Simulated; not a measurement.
# Ta8Ba2, PBE with spin-orbit coupling: a self-consistent calculation at fixed positions

Program: an electronic-structure code (development build), plane waves with its own PAW datasets. The cell is a known structure type with other elements put in, at an estimated volume. It was generated, and needn't be a real material.

## Input

Lengths are in Å, energies in eV and positions fractional. Keys for the starting density, mixing and convergence are left out.

```yaml
crystal:
  lattice:
    - [0.0, 4.754149, 0.0]
    - [5.512005, -2.377075, 0.0]
    - [-1.468082, 2.377075, -8.291268]
  atoms:
    - { symbol: Ta, position: [0.40451, 0.25814, 0.44912] }
    - { symbol: Ta, position: [0.59549, 0.74186, 0.55088] }
    - { symbol: Ta, position: [0.15147, 0.26137, 0.95843] }
    - { symbol: Ta, position: [0.84853, 0.73863, 0.04157] }
    - { symbol: Ta, position: [0.12513, 0.92911, 0.67885] }
    - { symbol: Ta, position: [0.87487, 0.07089, 0.32115] }
    - { symbol: Ta, position: [0.55169, 0.21847, 0.11509] }
    - { symbol: Ta, position: [0.44831, 0.78153, 0.88491] }
    - { symbol: Ba, position: [0.18161, 0.65051, 0.28729] }
    - { symbol: Ba, position: [0.81839, 0.34949, 0.71271] }
kpoints:
  mp_grid: { grid: [4, 4, 2], shift: [0.0, 0.5, 0.0] }
magnetization:
  noncollinear: true
  spin_orbit: true
scf:
  occupations: { method: fermi_dirac }
hamiltonian:
  pseudopotentials: { kind: paw_fr }
  xc: pbe
basis:
  ecutwfc: 420
```

## Result

- Free energy: -91537.3810 eV per cell, -9153.7381 eV per atom (its zero depends on the PAW datasets)
- Energy extrapolated to zero smearing: -91537.1763 eV per cell
- Valence electrons: 124
- k-points at the start of the run: 16
- Spin: spinor wavefunctions, with every site's spin moment under 0.01 μB

Electrons near each atom are the smooth valence density's integral over a sphere (radii in Å: Ta 1.40, Ba 1.40). The spheres may overlap, only waves up to 11 Å⁻¹ are summed, and the values aren't ionic charges.

| Atom | Electrons |
|---|---|
| Ta 1 | 11.45 |
| Ta 2 | 11.45 |
| Ta 3 | 11.27 |
| Ta 4 | 11.27 |
| Ta 5 | 11.34 |
| Ta 6 | 11.34 |
| Ta 7 | 11.28 |
| Ta 8 | 11.28 |
| Ba 9 | 7.60 |
| Ba 10 | 7.60 |

Long-wave Fourier components of the smooth valence density, as its integral over the cell times exp(-iG·r), in electrons:

| h k l | d, Å | Re | Im |
|---|---|---|---|
| 0 0 1 | 8.291 | 3.92 | 0.00 |
| 0 1 0 | 5.428 | 12.1 | 0.00 |
| 0 1 -1 | 4.954 | 8.04 | 0.00 |
| 1 0 0 | 4.286 | -4.15 | 0.00 |
| 1 -1 1 | 4.286 | -4.15 | 0.00 |
| 0 1 1 | 4.217 | -14.1 | 0.00 |
| 0 0 2 | 4.146 | 11.0 | 0.00 |
| 1 0 1 | 4.141 | 10.7 | 0.00 |
| 1 -1 0 | 4.141 | 10.7 | 0.00 |
| 0 1 -2 | 3.612 | -9.45 | 0.00 |
| 1 0 -1 | 3.543 | -1.44 | 0.00 |
| 1 -1 2 | 3.543 | -1.43 | 0.00 |
| 1 0 2 | 3.310 | -2.80 | 0.00 |
| 1 -1 -1 | 3.310 | -2.80 | 0.00 |

This state isn't known to be the ground state.
